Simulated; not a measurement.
# Sc4Pt4Pb2, PBE: a self-consistent calculation at fixed positions

Program: an electronic-structure code (development build), plane waves with its own PAW datasets. The cell is a known structure type with other elements put in, then strained and with its atoms displaced. It was generated, and needn't be a real material.

## Input

Lengths are in Å, energies in eV and positions fractional. Keys for the starting density, mixing and convergence are left out.

```yaml
crystal:
  lattice:
    - [7.601778, -0.02612, -0.044946]
    - [-0.02612, 7.585217, 0.055046]
    - [-0.021968, 0.026904, 3.810669]
  atoms:
    - { symbol: Sc, position: [0.173228, 0.681569, 0.462519] }
    - { symbol: Sc, position: [0.320063, 0.199773, 0.487333] }
    - { symbol: Sc, position: [0.822895, 0.344134, 0.470283] }
    - { symbol: Sc, position: [0.701274, 0.808691, 0.518503] }
    - { symbol: Pt, position: [0.343482, 0.882643, 0.9753] }
    - { symbol: Pt, position: [0.137487, 0.381728, 0.964054] }
    - { symbol: Pt, position: [0.603351, 0.117013, 0.962097] }
    - { symbol: Pt, position: [0.884369, 0.616063, 0.969413] }
    - { symbol: Pb, position: [0.014433, 0.994339, 0.949015] }
    - { symbol: Pb, position: [0.510179, 0.496991, 0.972671] }
kpoints:
  mp_grid: { grid: [3, 3, 5], shift: [0.5, 0.5, 0.5] }
magnetization:
  spin_polarized: false
scf:
  occupations: { method: cold, width: 0.034 }
  lower_state_search: "off"
hamiltonian:
  pseudopotentials: { kind: paw }
  xc: pbe
basis:
  ecutwfc: 420
```

## Result

- Free energy: -82456.0108 eV per cell, -8245.6011 eV per atom (its zero depends on the PAW datasets)
- Energy extrapolated to zero smearing: -82456.0108 eV per cell
- Valence electrons: 144
- k-points at the start of the run: 23
- Spin: not polarised

Electrons near each atom are the smooth valence density's integral over a sphere (radii in Å: Sc 1.40, Pt 1.40, Pb 1.40). The spheres may overlap, only waves up to 11 Å⁻¹ are summed, and the values aren't ionic charges.

| Atom | Electrons |
|---|---|
| Sc 1 | 9.48 |
| Sc 2 | 9.47 |
| Sc 3 | 9.38 |
| Sc 4 | 9.40 |
| Pt 5 | 17.03 |
| Pt 6 | 17.04 |
| Pt 7 | 16.92 |
| Pt 8 | 17.09 |
| Pb 9 | 12.11 |
| Pb 10 | 12.08 |

Long-wave Fourier components of the smooth valence density, as its integral over the cell times exp(-iG·r), in electrons:

| h k l | d, Å | Re | Im |
|---|---|---|---|
| 1 0 0 | 7.601 | 2.50 | -5.12 |
| 0 1 0 | 7.585 | -2.99 | 0.66 |
| 1 -1 0 | 5.387 | -13.3 | -9.51 |
| 1 1 0 | 5.351 | -16.4 | 1.69 |
| 0 0 1 | 3.810 | 39.7 | 12.2 |
| 2 0 0 | 3.801 | -3.58 | -2.08 |
| 0 2 0 | 3.792 | 4.22 | 2.90 |
| 0 1 1 | 3.424 | 1.75 | 2.42 |
| 1 0 -1 | 3.422 | 0.16 | -4.64 |
| 2 -1 0 | 3.407 | 12.7 | 2.77 |
| 1 -2 0 | 3.403 | -15.3 | -1.24 |
| 1 0 1 | 3.390 | -1.97 | -4.49 |
| 2 1 0 | 3.389 | -13.0 | -5.63 |
| 0 1 -1 | 3.385 | 1.70 | -2.62 |

This state isn't known to be the ground state.
